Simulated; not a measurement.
# Zn2Sc2, a composed functional: a self-consistent calculation at fixed positions

Program: an electronic-structure code (development build), plane waves with its own PAW datasets. The cell is strained, with displaced atoms. It was generated, and needn't be a real material.

## Input

Lengths are in Å, energies in eV and positions fractional. Keys for the starting density, mixing and convergence are left out.

```yaml
crystal:
  lattice:
    - [6.601037, 0.000595, -0.01145]
    - [0.000297, 3.299854, -0.009483]
    - [-0.005725, -0.009483, 3.303695]
  atoms:
    - { symbol: Zn, position: [0.251589, 0.479815, 0.509904] }
    - { symbol: Zn, position: [0.745066, 0.487003, 0.491318] }
    - { symbol: Sc, position: [0.00089, 0.969137, 0.02784] }
    - { symbol: Sc, position: [0.497385, 0.985874, 5.4e-05] }
kpoints:
  mp_grid: { grid: [2, 4, 4], shift: [0, 0, 0] }
magnetization:
  spin_polarized: false
scf:
  occupations: { method: gaussian, width: 0.0173 }
hamiltonian:
  pseudopotentials: { kind: paw }
  xc:
    exchange: hjs_pbesol
    correlation: pbesol
    exx: { coeff: 0.177, omega: 0.227 }
basis:
  ecutwfc: 420
```

## Result

The hybrid ran on the mesh above. Its free energy and density were then corrected to a 3×6×5 mesh, by adding the change that a PBEsol run showed between the two meshes.

- Free energy: -10811.6196 eV per cell, -2702.9049 eV per atom (its zero depends on the PAW datasets)
- Valence electrons: 46
- k-points at the start of the run: 20
- Spin: not polarised

Electrons near each atom are the smooth valence density's integral over a sphere (radii in Å: Zn 1.40, Sc 1.40). The spheres may overlap, only waves up to 11 Å⁻¹ are summed, and the values aren't ionic charges.

| Atom | Electrons |
|---|---|
| Zn 1 | 11.43 |
| Zn 2 | 11.41 |
| Sc 3 | 9.44 |
| Sc 4 | 9.45 |

Long-wave Fourier components of the smooth valence density, as its integral over the cell times exp(-iG·r), in electrons:

| h k l | d, Å | Re | Im |
|---|---|---|---|
| 1 0 0 | 6.601 | -0.47 | -0.22 |
| 0 0 1 | 3.304 | -4.40 | -1.13 |
| 2 0 0 | 3.300 | -4.34 | -0.23 |
| 0 1 0 | 3.300 | -4.41 | 0.05 |
| 1 0 -1 | 2.958 | -0.73 | 0.94 |
| 1 1 0 | 2.952 | -0.11 | 0.51 |
| 1 -1 0 | 2.951 | 0.62 | -0.85 |
| 1 0 1 | 2.950 | 1.24 | -1.20 |
| 0 1 -1 | 2.341 | 23.6 | 3.74 |
| 2 0 -1 | 2.339 | 24.1 | 1.30 |
| 2 1 0 | 2.334 | 23.9 | 3.26 |
| 2 -1 0 | 2.333 | 23.9 | -2.45 |
| 2 0 1 | 2.331 | 23.9 | -0.49 |
| 0 1 1 | 2.328 | 23.9 | 1.95 |

This state isn't known to be the ground state.
